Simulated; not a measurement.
# Rb4Tl2Sb2, a composed functional: a self-consistent calculation at fixed positions

Program: an electronic-structure code (development build), plane waves with its own PAW datasets. The cell is a known structure type with other elements put in, then strained and with its atoms displaced. It was generated, and needn't be a real material.

## Input

Lengths are in Å, energies in eV and positions fractional. Keys for the starting density, mixing and convergence are left out.

```yaml
crystal:
  lattice:
    - [5.473612, 4.525764, -0.040074]
    - [5.33432, -4.350347, -0.184021]
    - [0.1348, -0.109046, -6.711986]
  atoms:
    - { symbol: Rb, position: [0.687975, 0.015917, 0.80351] }
    - { symbol: Rb, position: [0.302347, 0.046498, 0.258021] }
    - { symbol: Rb, position: [0.996511, 0.68082, 0.266169] }
    - { symbol: Rb, position: [0.024681, 0.337067, 0.722827] }
    - { symbol: Tl, position: [0.527319, 0.534292, 0.029837] }
    - { symbol: Tl, position: [0.544584, 0.453517, 0.492399] }
    - { symbol: Sb, position: [0.250199, 0.74686, 0.747707] }
    - { symbol: Sb, position: [0.764378, 0.244069, 0.260199] }
kpoints:
  mp_grid: { grid: [3, 3, 3], shift: [0.5, 0.0, 0.0] }
magnetization:
  spin_polarized: false
scf:
  occupations: { method: fermi_dirac }
  lower_state_search: "off"
hamiltonian:
  pseudopotentials: { kind: paw }
  xc: { exchange: { rpbe: 0.65, pbe: 0.35 }, correlation: lyp }
basis:
  ecutwfc: 420
```

## Result

- Free energy: -48935.1192 eV per cell, -6116.8899 eV per atom (its zero depends on the PAW datasets)
- Energy extrapolated to zero smearing: -48934.9980 eV per cell
- Valence electrons: 92
- k-points at the start of the run: 14
- Spin: not polarised

Electrons near each atom are the smooth valence density's integral over a sphere (radii in Å: Rb 1.40, Tl 1.40, Sb 1.40). The spheres may overlap, only waves up to 11 Å⁻¹ are summed, and the values aren't ionic charges.

| Atom | Electrons |
|---|---|
| Rb 1 | 7.47 |
| Rb 2 | 7.46 |
| Rb 3 | 7.47 |
| Rb 4 | 7.47 |
| Tl 5 | 11.39 |
| Tl 6 | 11.47 |
| Sb 7 | 13.09 |
| Sb 8 | 13.31 |

Long-wave Fourier components of the smooth valence density, as its integral over the cell times exp(-iG·r), in electrons:

| h k l | d, Å | Re | Im |
|---|---|---|---|
| 1 0 0 | 6.967 | -11.3 | 3.89 |
| 0 1 0 | 6.745 | -14.1 | -3.19 |
| 0 0 1 | 6.705 | -1.16 | -3.01 |
| 1 1 0 | 5.399 | 32.4 | -2.40 |
| 0 1 1 | 4.883 | -11.5 | 6.67 |
| 1 0 1 | 4.832 | 11.6 | 1.58 |
| 1 0 -1 | 4.830 | -16.6 | -0.05 |
| 0 1 -1 | 4.638 | 16.2 | 4.86 |
| 1 -1 0 | 4.434 | -13.4 | -3.59 |
| 1 1 1 | 4.293 | -3.11 | -2.69 |
| 1 1 -1 | 4.122 | 0.67 | 0.00 |
| 1 -1 -1 | 3.757 | 19.9 | 10.3 |
| 1 -1 1 | 3.643 | -15.9 | 2.22 |
| 2 0 0 | 3.483 | -3.27 | -6.85 |

This state isn't known to be the ground state.
